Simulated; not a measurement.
# F4Ni2, a composed functional: a self-consistent calculation at fixed positions

Program: an electronic-structure code (development build), plane waves with its own PAW datasets. The cell is strained, with displaced atoms. It was generated, and needn't be a real material.

## Input

Lengths are in Å, energies in eV and positions fractional. Keys for the starting density, mixing and convergence are left out.

```yaml
crystal:
  lattice:
    - [4.693855, -0.006279, 0.008292]
    - [-0.006279, 4.716632, 0.028743]
    - [0.005499, 0.019062, 3.141798]
  atoms:
    - { symbol: F, position: [0.309172, 0.305224, 0.004865] }
    - { symbol: F, position: [0.19426, 0.800123, 0.4921] }
    - { symbol: F, position: [0.696344, 0.699596, 0.007412] }
    - { symbol: F, position: [0.812032, 0.201026, 0.49737] }
    - { symbol: Ni, position: [0.999368, 0.990895, 0.992217] }
    - { symbol: Ni, position: [0.496556, 0.51163, 0.505294] }
kpoints:
  mp_grid: { grid: [2, 2, 4], shift: [0, 0, 0] }
magnetization:
  spin_polarized: false
scf:
  occupations: { method: fermi_dirac, width: 0.0299 }
hamiltonian:
  pseudopotentials: { kind: paw }
  xc: { exchange: pbesol, correlation: pbesol, exx: { coeff: 0.077 } }
basis:
  ecutwfc: 420
```

## Result

The hybrid ran on the mesh above. Its free energy and density were then corrected to a 4×4×6 mesh, by adding the change that a PBEsol run showed between the two meshes.

- Free energy: -14816.2649 eV per cell, -2469.3775 eV per atom (its zero depends on the PAW datasets)
- Valence electrons: 64
- k-points at the start of the run: 12
- Spin: not polarised

Electrons near each atom are the smooth valence density's integral over a sphere (radii in Å: F 0.96, Ni 1.38). The spheres may overlap, only waves up to 11 Å⁻¹ are summed, and the values aren't ionic charges.

| Atom | Electrons |
|---|---|
| F 1 | 6.68 |
| F 2 | 6.69 |
| F 3 | 6.69 |
| F 4 | 6.68 |
| Ni 5 | 17.57 |
| Ni 6 | 17.59 |

Long-wave Fourier components of the smooth valence density, as its integral over the cell times exp(-iG·r), in electrons:

| h k l | d, Å | Re | Im |
|---|---|---|---|
| 0 1 0 | 4.716 | -0.23 | 2.05 |
| 1 0 0 | 4.694 | 0.19 | -0.29 |
| 1 -1 0 | 3.332 | 30.5 | 0.71 |
| 1 1 0 | 3.322 | 30.5 | 0.17 |
| 0 0 1 | 3.142 | -0.01 | 0.33 |
| 0 1 1 | 2.630 | 19.0 | 0.08 |
| 1 0 1 | 2.615 | 18.0 | 0.65 |
| 1 0 -1 | 2.607 | 18.1 | 0.23 |
| 0 1 -1 | 2.600 | 18.6 | -0.35 |
| 0 2 0 | 2.358 | 8.73 | -0.10 |
| 2 0 0 | 2.347 | 9.86 | 1.12 |
| 1 1 1 | 2.296 | -16.1 | 2.70 |
| 1 -1 -1 | 2.293 | 16.1 | -2.71 |
| 1 -1 1 | 2.279 | 15.9 | -1.02 |

This state isn't known to be the ground state.
